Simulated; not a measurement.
# Os2CeGa3, PBE: a self-consistent calculation at fixed positions

Program: an electronic-structure code (development build), plane waves with its own PAW datasets. The cell is a known structure type with other elements put in, then strained and with its atoms displaced. It was generated, and needn't be a real material.

## Input

Lengths are in Å, energies in eV and positions fractional. Keys for the starting density, mixing and convergence are left out.

```yaml
crystal:
  lattice:
    - [5.541881, 0.142258, 0.006738]
    - [-2.647741, 4.782311, -0.10836]
    - [0.005311, -0.095562, 4.311894]
  atoms:
    - { symbol: Os, position: [0.350843, 0.662787, 0.014755] }
    - { symbol: Os, position: [0.653519, 0.328223, 0.012538] }
    - { symbol: Ce, position: [0.013243, 0.010462, 0.997259] }
    - { symbol: Ga, position: [0.492312, 0.001215, 0.496574] }
    - { symbol: Ga, position: [0.494114, 0.51916, 0.53677] }
    - { symbol: Ga, position: [0.006231, 0.494324, 0.496357] }
kpoints:
  mp_grid: { grid: [4, 4, 4], shift: [0.0, 0.5, 0.0] }
magnetization:
  spin_polarized: false
scf:
  occupations: { method: fermi_dirac }
  lower_state_search: "off"
hamiltonian:
  pseudopotentials: { kind: paw }
  xc: pbe
basis:
  ecutwfc: 420
```

## Result

- Free energy: -40694.3723 eV per cell, -6782.3954 eV per atom (its zero depends on the PAW datasets)
- Energy extrapolated to zero smearing: -40694.2273 eV per cell
- Valence electrons: 83
- k-points at the start of the run: 32
- Spin: not polarised

Electrons near each atom are the smooth valence density's integral over a sphere (radii in Å: Os 1.40, Ce 1.40, Ga 1.40). The spheres may overlap, only waves up to 11 Å⁻¹ are summed, and the values aren't ionic charges.

| Atom | Electrons |
|---|---|
| Os 1 | 14.79 |
| Os 2 | 14.69 |
| Ce 3 | 9.27 |
| Ga 4 | 12.17 |
| Ga 5 | 12.34 |
| Ga 6 | 12.08 |

Long-wave Fourier components of the smooth valence density, as its integral over the cell times exp(-iG·r), in electrons:

| h k l | d, Å | Re | Im |
|---|---|---|---|
| 1 0 0 | 4.917 | -18.0 | -1.87 |
| 0 1 0 | 4.845 | -15.7 | -0.05 |
| 1 -1 0 | 4.705 | -13.8 | 2.24 |
| 0 0 1 | 4.309 | -0.26 | 0.01 |
| 0 1 -1 | 3.292 | 4.83 | -0.13 |
| 1 0 -1 | 3.271 | 3.06 | 2.01 |
| 1 -1 1 | 3.217 | 6.60 | 1.95 |
| 1 0 1 | 3.211 | 2.98 | -0.23 |
| 0 1 1 | 3.152 | 4.37 | -2.52 |
| 1 -1 -1 | 3.139 | 6.85 | -4.62 |
| 1 1 0 | 2.854 | 12.3 | -1.43 |
| 2 -1 0 | 2.768 | 11.6 | -1.11 |
| 1 -2 0 | 2.730 | 11.6 | -4.85 |
| 2 0 0 | 2.458 | 22.3 | 0.39 |

This state isn't known to be the ground state.
